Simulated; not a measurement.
# Ca2Mo2O8, PBE: a self-consistent calculation at fixed positions

Program: an electronic-structure code (development build), plane waves with its own PAW datasets. The cell is strained, with displaced atoms. It was generated, and needn't be a real material.

## Input

Lengths are in Å, energies in eV and positions fractional. Keys for the starting density, mixing and convergence are left out.

```yaml
crystal:
  lattice:
    - [-2.61832546, 5.51668464, 2.5958413]
    - [2.6669781, -5.45284684, 2.59749462]
    - [2.46411936, 5.3807552, -2.46383074]
  atoms:
    - { symbol: Ca, position: [0.62046245, 0.27449324, 0.87783721] }
    - { symbol: Ca, position: [0.37621891, 0.75598126, 0.15871756] }
    - { symbol: Mo, position: [0.14938313, 0.2646085, 0.36185799] }
    - { symbol: Mo, position: [0.8633645, 0.74388623, 0.62600445] }
    - { symbol: O, position: [0.15794904, 0.07862024, 0.85035759] }
    - { symbol: O, position: [0.76752797, 0.39498386, 0.56282996] }
    - { symbol: O, position: [0.8341647, 0.89755509, 0.14293182] }
    - { symbol: O, position: [0.27242322, 0.64734952, 0.46348305] }
    - { symbol: O, position: [0.08023884, 0.36834709, 0.74557379] }
    - { symbol: O, position: [0.39368199, 0.1789612, 0.20834739] }
    - { symbol: O, position: [0.95030906, 0.64859339, 0.26440724] }
    - { symbol: O, position: [0.59837143, 0.82234325, 0.79537067] }
kpoints:
  mp_grid: { grid: [4, 5, 4], shift: [0.0, 0.5, 0.0] }
magnetization:
  spin_polarized: false
scf:
  occupations: { method: cold, width: 0.0156 }
  lower_state_search: "off"
hamiltonian:
  pseudopotentials: { kind: paw }
  xc: pbe
basis:
  ecutwfc: 420
```

## Result

- Free energy: -18092.4292 eV per cell, -1507.7024 eV per atom (its zero depends on the PAW datasets)
- Energy extrapolated to zero smearing: -18092.4292 eV per cell
- Valence electrons: 96
- k-points at the start of the run: 42
- Spin: not polarised

Electrons near each atom are the smooth valence density's integral over a sphere (radii in Å: Ca 1.40, Mo 1.40, O 0.95). The spheres may overlap, only waves up to 11 Å⁻¹ are summed, and the values aren't ionic charges.

| Atom | Electrons |
|---|---|
| Ca 1 | 8.62 |
| Ca 2 | 8.64 |
| Mo 3 | 14.63 |
| Mo 4 | 14.83 |
| O 5 | 5.97 |
| O 6 | 5.92 |
| O 7 | 5.89 |
| O 8 | 5.93 |
| O 9 | 5.63 |
| O 10 | 5.78 |
| O 11 | 5.71 |
| O 12 | 5.69 |

Long-wave Fourier components of the smooth valence density, as its integral over the cell times exp(-iG·r), in electrons:

| h k l | d, Å | Re | Im |
|---|---|---|---|
| 1 -1 1 | 5.446 | 1.73 | -0.44 |
| 1 0 0 | 4.731 | 9.02 | -1.60 |
| 1 -1 0 | 4.692 | 6.78 | -1.53 |
| 0 1 -1 | 4.639 | 12.5 | -1.18 |
| 0 0 1 | 4.589 | -5.87 | -0.59 |
| 0 1 0 | 3.715 | -2.53 | 2.05 |
| 1 0 -1 | 3.584 | 2.49 | 0.22 |
| 1 -2 1 | 3.073 | 30.5 | 0.59 |
| 1 0 1 | 3.065 | -24.4 | 1.71 |
| 2 -1 0 | 3.047 | 28.2 | -0.84 |
| 2 -1 1 | 3.011 | -6.90 | 2.74 |
| 2 -2 1 | 3.004 | 6.42 | -2.27 |
| 0 1 -2 | 2.943 | -25.7 | -0.12 |
| 1 -2 2 | 2.940 | -4.87 | -1.17 |

This state isn't known to be the ground state.
